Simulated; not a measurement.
# Au4Cu6, r2SCAN: a self-consistent calculation at fixed positions

Program: an electronic-structure code (development build), plane waves with its own PAW datasets. The cell is a known structure type with other elements put in, at an estimated volume. It was generated, and needn't be a real material.

## Input

Lengths are in Å, energies in eV and positions fractional. Keys for the starting density, mixing and convergence are left out.

```yaml
crystal:
  lattice:
    - [5.56090217, 0.0, 0.0]
    - [2.78045059, -6.84750691, 0.0]
    - [1.39859103, 0.0, -4.20676646]
  atoms:
    - { symbol: Au, position: [0.1086, 0.7828, 0.0] }
    - { symbol: Au, position: [0.8914, 0.2172, 0.0] }
    - { symbol: Au, position: [0.5, 0.5, 0.5] }
    - { symbol: Au, position: [0.0, 0.5, 0.5] }
    - { symbol: Cu, position: [0.6848, 0.0, 0.526] }
    - { symbol: Cu, position: [0.3152, 0.0, 0.474] }
    - { symbol: Cu, position: [0.5526, 0.2422, 0.8188] }
    - { symbol: Cu, position: [0.2052, 0.2422, 0.1812] }
    - { symbol: Cu, position: [0.4474, 0.7578, 0.1812] }
    - { symbol: Cu, position: [0.7948, 0.7578, 0.8188] }
kpoints:
  mp_grid: { grid: [4, 3, 4], shift: [0.0, 0.5, 0.0] }
magnetization:
  spin_polarized: false
scf:
  occupations: { method: gaussian, width: 0.1287 }
  lower_state_search: "off"
hamiltonian:
  pseudopotentials: { kind: paw }
  xc: r2scan
basis:
  ecutwfc: 500
```

## Result

- Free energy: -92431.1620 eV per cell, -9243.1162 eV per atom (its zero depends on the PAW datasets)
- Energy extrapolated to zero smearing: -92431.1524 eV per cell
- Valence electrons: 190
- k-points at the start of the run: 26
- Spin: not polarised

Electrons near each atom are the smooth valence density's integral over a sphere (radii in Å: Au 1.40, Cu 1.40). The spheres may overlap, only waves up to 11 Å⁻¹ are summed, and the values aren't ionic charges.

| Atom | Electrons |
|---|---|
| Au 1 | 18.06 |
| Au 2 | 18.06 |
| Au 3 | 18.07 |
| Au 4 | 18.07 |
| Cu 5 | 18.97 |
| Cu 6 | 18.97 |
| Cu 7 | 19.47 |
| Cu 8 | 19.47 |
| Cu 9 | 19.47 |
| Cu 10 | 19.47 |

Long-wave Fourier components of the smooth valence density, as its integral over the cell times exp(-iG·r), in electrons:

| h k l | d, Å | Re | Im |
|---|---|---|---|
| 0 1 0 | 6.848 | 12.0 | 0.00 |
| 1 0 0 | 4.924 | -12.0 | 0.00 |
| 1 1 0 | 4.924 | -12.0 | 0.00 |
| 0 0 1 | 4.207 | -4.87 | 0.00 |
| 1 0 1 | 3.798 | -16.7 | 0.00 |
| 1 1 1 | 3.798 | -16.7 | 0.00 |
| 0 1 1 | 3.584 | 2.78 | 0.00 |
| 0 1 -1 | 3.584 | 2.78 | 0.00 |
| 1 2 0 | 3.452 | -5.76 | 0.00 |
| 1 -1 0 | 3.452 | -5.75 | 0.00 |
| 0 2 0 | 3.424 | -28.2 | 0.00 |
| 1 2 1 | 2.988 | 34.3 | 0.00 |
| 1 -1 1 | 2.988 | 34.3 | 0.00 |
| 1 0 -1 | 2.815 | 57.7 | 0.00 |

This state isn't known to be the ground state.
